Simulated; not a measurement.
# Tb2Ta2O8, r2SCAN: a self-consistent calculation at fixed positions

Program: an electronic-structure code (development build), plane waves with its own PAW datasets. The cell is a known structure type with other elements put in, at an estimated volume. It was generated, and needn't be a real material.

## Input

Lengths are in Å, energies in eV and positions fractional. Keys for the starting density, mixing and convergence are left out.

```yaml
crystal:
  lattice:
    - [-0.49846023, 0.0, 4.98502909]
    - [5.40225114, 0.0, 0.0]
    - [2.45189545, 5.50468034, 2.49251405]
  atoms:
    - { symbol: Tb, position: [0.8822, 0.1322, 0.2356] }
    - { symbol: Tb, position: [0.1178, 0.8678, 0.7644] }
    - { symbol: Ta, position: [0.3485, 0.5985, 0.303] }
    - { symbol: Ta, position: [0.6515, 0.4015, 0.697] }
    - { symbol: O, position: [0.4977, 0.2964, 0.4376] }
    - { symbol: O, position: [0.0647, 0.766, 0.4376] }
    - { symbol: O, position: [0.5023, 0.7036, 0.5624] }
    - { symbol: O, position: [0.9353, 0.234, 0.5624] }
    - { symbol: O, position: [0.7833, 0.4451, 0.9126] }
    - { symbol: O, position: [0.3041, 0.1423, 0.9126] }
    - { symbol: O, position: [0.2167, 0.5549, 0.0874] }
    - { symbol: O, position: [0.6959, 0.8577, 0.0874] }
kpoints:
  mp_grid: { grid: [4, 4, 3], shift: [0.0, 0.0, 0.0] }
magnetization:
  spin_polarized: false
scf:
  occupations: { method: fermi_dirac }
  lower_state_search: standard
hamiltonian:
  pseudopotentials: { kind: paw }
  xc: r2scan
basis:
  ecutwfc: 500
```

## Result

- Free energy: -44360.3481 eV per cell, -3696.6957 eV per atom (its zero depends on the PAW datasets)
- Energy extrapolated to zero smearing: -44360.3479 eV per cell
- Valence electrons: 112
- k-points at the start of the run: 26
- Spin: not polarised

Electrons near each atom are the smooth valence density's integral over a sphere (radii in Å: Tb 1.40, Ta 1.40, O 0.95). The spheres may overlap, only waves up to 11 Å⁻¹ are summed, and the values aren't ionic charges.

| Atom | Electrons |
|---|---|
| Tb 1 | 16.72 |
| Tb 2 | 16.72 |
| Ta 3 | 12.38 |
| Ta 4 | 12.38 |
| O 5 | 5.84 |
| O 6 | 5.84 |
| O 7 | 5.84 |
| O 8 | 5.84 |
| O 9 | 5.85 |
| O 10 | 5.85 |
| O 11 | 5.85 |
| O 12 | 5.85 |

Long-wave Fourier components of the smooth valence density, as its integral over the cell times exp(-iG·r), in electrons:

| h k l | d, Å | Re | Im |
|---|---|---|---|
| 0 0 1 | 5.505 | -5.28 | 0.00 |
| 0 1 0 | 4.830 | -0.60 | 0.00 |
| 0 1 1 | 4.830 | 0.60 | 0.00 |
| 1 0 0 | 4.541 | 8.85 | 0.00 |
| 1 0 1 | 4.541 | 8.85 | 0.00 |
| 1 -1 1 | 3.156 | 38.2 | 0.00 |
| 1 -1 -1 | 3.156 | -38.2 | 0.00 |
| 0 1 2 | 3.031 | -8.36 | 0.00 |
| 0 1 -1 | 3.031 | 8.36 | 0.00 |
| 1 0 2 | 2.955 | -0.47 | 0.00 |
| 1 0 -1 | 2.955 | -0.47 | 0.00 |
| 1 1 2 | 2.945 | -34.1 | 0.00 |
| 1 1 0 | 2.945 | 34.1 | 0.00 |
| 0 0 2 | 2.752 | -10.4 | 0.00 |

This state isn't known to be the ground state.
